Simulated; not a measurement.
# Cd3MnSe4, r2SCAN: a self-consistent calculation at fixed positions

Program: an electronic-structure code (development build), plane waves with its own PAW datasets. The cell is a crystal's, with a point defect. It was generated, and needn't be a real material.

## Input

Lengths are in Å, energies in eV and positions fractional. Keys for the starting density, mixing and convergence are left out.

```yaml
crystal:
  lattice:
    - [6.111875, 3.3531, 0.021049]
    - [-2.238827, 3.70217, -0.05272]
    - [1.996728, 3.46303, 6.684023]
  atoms:
    - { symbol: Cd, position: [0.162106, 0.47976, 0.995948] }
    - { symbol: Mn, position: [0.677952, 0.014673, 0.995641] }
    - { symbol: Cd, position: [0.072424, 0.772384, 0.508865] }
    - { symbol: Cd, position: [0.575127, 0.253778, 0.499042] }
    - { symbol: Se, position: [0.478462, 0.806449, 0.372667] }
    - { symbol: Se, position: [0.972518, 0.302652, 0.39318] }
    - { symbol: Se, position: [0.394755, 0.05625, 0.893127] }
    - { symbol: Se, position: [0.89148, 0.568452, 0.888085] }
kpoints:
  mp_grid: { grid: [3, 4, 3], shift: [0.5, 0.5, 0.0] }
magnetization:
  spin_polarized: false
scf:
  occupations: { method: methfessel_paxton, width: 0.0118 }
  lower_state_search: "off"
hamiltonian:
  pseudopotentials: { kind: paw }
  xc: r2scan
basis:
  ecutwfc: 500
```

## Result

- Free energy: -50623.1541 eV per cell, -6327.8943 eV per atom (its zero depends on the PAW datasets)
- Energy extrapolated to zero smearing: -50623.1541 eV per cell
- Valence electrons: 139
- k-points at the start of the run: 18
- Spin: not polarised

Electrons near each atom are the smooth valence density's integral over a sphere (radii in Å: Cd 1.40, Mn 1.40, Se 1.40). The spheres may overlap, only waves up to 11 Å⁻¹ are summed, and the values aren't ionic charges.

| Atom | Electrons |
|---|---|
| Cd 1 | 18.89 |
| Mn 2 | 14.23 |
| Cd 3 | 18.90 |
| Cd 4 | 18.85 |
| Se 5 | 15.19 |
| Se 6 | 15.24 |
| Se 7 | 15.18 |
| Se 8 | 15.25 |

Long-wave Fourier components of the smooth valence density, as its integral over the cell times exp(-iG·r), in electrons:

| h k l | d, Å | Re | Im |
|---|---|---|---|
| 0 0 1 | 6.698 | -3.49 | 0.65 |
| 1 0 1 | 6.193 | 2.08 | -1.34 |
| 1 0 0 | 6.167 | 3.29 | -2.05 |
| 0 1 0 | 4.143 | -1.22 | -2.50 |
| 0 1 1 | 4.083 | -5.36 | -1.80 |
| 1 0 2 | 3.768 | 4.00 | -4.10 |
| 1 0 -1 | 3.750 | 1.17 | -5.54 |
| 1 -1 0 | 3.743 | -47.5 | -4.24 |
| 1 1 1 | 3.605 | -56.5 | -2.39 |
| 2 0 1 | 3.482 | -52.5 | 2.35 |
| 0 0 2 | 3.349 | 60.9 | 45.8 |
| 1 -1 1 | 3.302 | 25.1 | 17.8 |
| 1 -1 -1 | 3.234 | -27.8 | 18.0 |
| 1 1 0 | 3.199 | -24.2 | 16.2 |

This state isn't known to be the ground state.
